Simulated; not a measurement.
# B4COCl6, PBE: a self-consistent calculation at fixed positions

Program: an electronic-structure code (development build), plane waves with its own PAW datasets. The cell is strained, with displaced atoms. It was generated, and needn't be a real material.

## Input

Lengths are in Å, energies in eV and positions fractional. Keys for the starting density, mixing and convergence are left out.

```yaml
crystal:
  lattice:
    - [5.554226, 3.254358, 2.537641]
    - [-5.556393, 3.287611, 2.500094]
    - [0.027713, -6.638804, 2.642128]
  atoms:
    - { symbol: B, position: [0.298436, 0.309861, 0.302407] }
    - { symbol: B, position: [0.313893, 0.321008, 0.073722] }
    - { symbol: B, position: [0.061214, 0.331619, 0.326118] }
    - { symbol: B, position: [0.320912, 0.06279, 0.326454] }
    - { symbol: C, position: [0.493082, 0.499159, 0.4983] }
    - { symbol: O, position: [0.650073, 0.652149, 0.636342] }
    - { symbol: Cl, position: [0.116859, 0.120299, 0.796461] }
    - { symbol: Cl, position: [0.797174, 0.105346, 0.115171] }
    - { symbol: Cl, position: [0.118421, 0.793217, 0.106536] }
    - { symbol: Cl, position: [0.528226, 0.538589, 0.072848] }
    - { symbol: Cl, position: [0.078392, 0.529759, 0.550158] }
    - { symbol: Cl, position: [0.54675, 0.089523, 0.547128] }
kpoints:
  mp_grid: { grid: [3, 3, 3], shift: [0.0, 0.5, 0.0] }
magnetization:
  spin_polarized: false
scf:
  occupations: { method: fermi_dirac }
  lower_state_search: "off"
hamiltonian:
  pseudopotentials: { kind: paw }
  xc: pbe
basis:
  ecutwfc: 420
```

## Result

- Free energy: -7924.4393 eV per cell, -660.3699 eV per atom (its zero depends on the PAW datasets)
- Energy extrapolated to zero smearing: -7924.4393 eV per cell
- Valence electrons: 64
- k-points at the start of the run: 14
- Spin: not polarised

Electrons near each atom are the smooth valence density's integral over a sphere (radii in Å: B 1.15, C 1.06, O 0.95, Cl 1.28). The spheres may overlap, only waves up to 11 Å⁻¹ are summed, and the values aren't ionic charges.

| Atom | Electrons |
|---|---|
| B 1 | 3.73 |
| B 2 | 3.14 |
| B 3 | 3.26 |
| B 4 | 3.06 |
| C 5 | 4.97 |
| O 6 | 5.95 |
| Cl 7 | 6.29 |
| Cl 8 | 6.29 |
| Cl 9 | 6.28 |
| Cl 10 | 6.32 |
| Cl 11 | 6.38 |
| Cl 12 | 6.31 |

Long-wave Fourier components of the smooth valence density, as its integral over the cell times exp(-iG·r), in electrons:

| h k l | d, Å | Re | Im |
|---|---|---|---|
| 0 0 1 | 6.144 | -2.98 | -4.52 |
| 1 0 0 | 5.994 | -2.89 | -5.55 |
| 0 1 0 | 5.972 | -3.39 | -5.54 |
| 0 1 -1 | 5.692 | 8.77 | 0.73 |
| 1 0 -1 | 5.663 | 8.81 | -1.20 |
| 1 -1 0 | 5.555 | 8.87 | 1.42 |
| 1 -1 1 | 4.139 | 7.13 | 3.54 |
| 1 1 -1 | 4.116 | 7.48 | 4.96 |
| 1 -1 -1 | 4.102 | 6.20 | -3.46 |
| 1 0 1 | 3.592 | 1.81 | -0.68 |
| 0 1 1 | 3.576 | 2.39 | 0.40 |
| 1 1 0 | 3.550 | 1.42 | 0.57 |
| 0 1 -2 | 3.397 | -14.9 | -0.81 |
| 1 0 -2 | 3.380 | -14.6 | -1.21 |

This state isn't known to be the ground state.
